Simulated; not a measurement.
# Na4Ag2As2, r2SCAN: a self-consistent calculation at fixed positions

Program: an electronic-structure code (development build), plane waves with its own PAW datasets. The cell matches entry 7209310 of the Crystallography Open Database, at 0.991 times its volume per atom.

## Input

Lengths are in Å, energies in eV and positions fractional. Keys for the starting density, mixing and convergence are left out.

```yaml
crystal:
  lattice:
    - [4.382072, 3.669175, 0.0]
    - [4.382072, -3.669175, 0.0]
    - [0.0, 0.0, -5.573556]
  atoms:
    - { symbol: Na, position: [0.683, 0.963, 0.722] }
    - { symbol: Na, position: [0.317, 0.037, 0.222] }
    - { symbol: Na, position: [0.963, 0.683, 0.278] }
    - { symbol: Na, position: [0.037, 0.317, 0.778] }
    - { symbol: Ag, position: [0.5052, 0.5052, 0.0] }
    - { symbol: Ag, position: [0.4948, 0.4948, 0.5] }
    - { symbol: As, position: [0.2158, 0.7842, 0.75] }
    - { symbol: As, position: [0.7842, 0.2158, 0.25] }
kpoints:
  mp_grid: { grid: [3, 3, 3], shift: [0.5, 0.5, 0.5] }
magnetization:
  spin_polarized: false
scf:
  occupations: { method: gaussian, width: 0.0932 }
  lower_state_search: "off"
hamiltonian:
  pseudopotentials: { kind: paw }
  xc: r2scan
basis:
  ecutwfc: 500
```

## Result

- Free energy: -30895.2794 eV per cell, -3861.9099 eV per atom (its zero depends on the PAW datasets)
- Energy extrapolated to zero smearing: -30895.2794 eV per cell
- Valence electrons: 104
- k-points at the start of the run: 8
- Spin: not polarised

Electrons near each atom are the smooth valence density's integral over a sphere (radii in Å: Na 1.40, Ag 1.40, As 1.40). The spheres may overlap, only waves up to 11 Å⁻¹ are summed, and the values aren't ionic charges.

| Atom | Electrons |
|---|---|
| Na 1 | 8.26 |
| Na 2 | 8.26 |
| Na 3 | 8.26 |
| Na 4 | 8.26 |
| Ag 5 | 18.20 |
| Ag 6 | 18.20 |
| As 7 | 14.14 |
| As 8 | 14.14 |

Long-wave Fourier components of the smooth valence density, as the integral over the cell of the density times exp(-iG·r), in electrons:

| h k l | d, Å | Re | Im |
|---|---|---|---|
| 0 1 0 | 5.626 | -18.7 | 0.00 |
| 1 0 0 | 5.626 | -18.7 | 0.00 |
| 1 1 0 | 4.382 | 37.3 | 0.00 |
| 0 1 1 | 3.960 | -13.3 | -1.95 |
| 0 1 -1 | 3.960 | 13.3 | -1.95 |
| 1 0 1 | 3.960 | 13.3 | -1.95 |
| 1 0 -1 | 3.960 | -13.3 | -1.95 |
| 1 -1 0 | 3.669 | 2.39 | 0.00 |
| 1 1 1 | 3.445 | 0.00 | -5.69 |
| 1 1 -1 | 3.445 | 0.00 | -5.69 |
| 1 -1 1 | 3.065 | -17.3 | 0.00 |
| 1 -1 -1 | 3.065 | 17.3 | 0.00 |
| 0 2 0 | 2.813 | 9.56 | 0.00 |
| 2 0 0 | 2.813 | 9.56 | 0.00 |

This state isn't known to be the ground state.
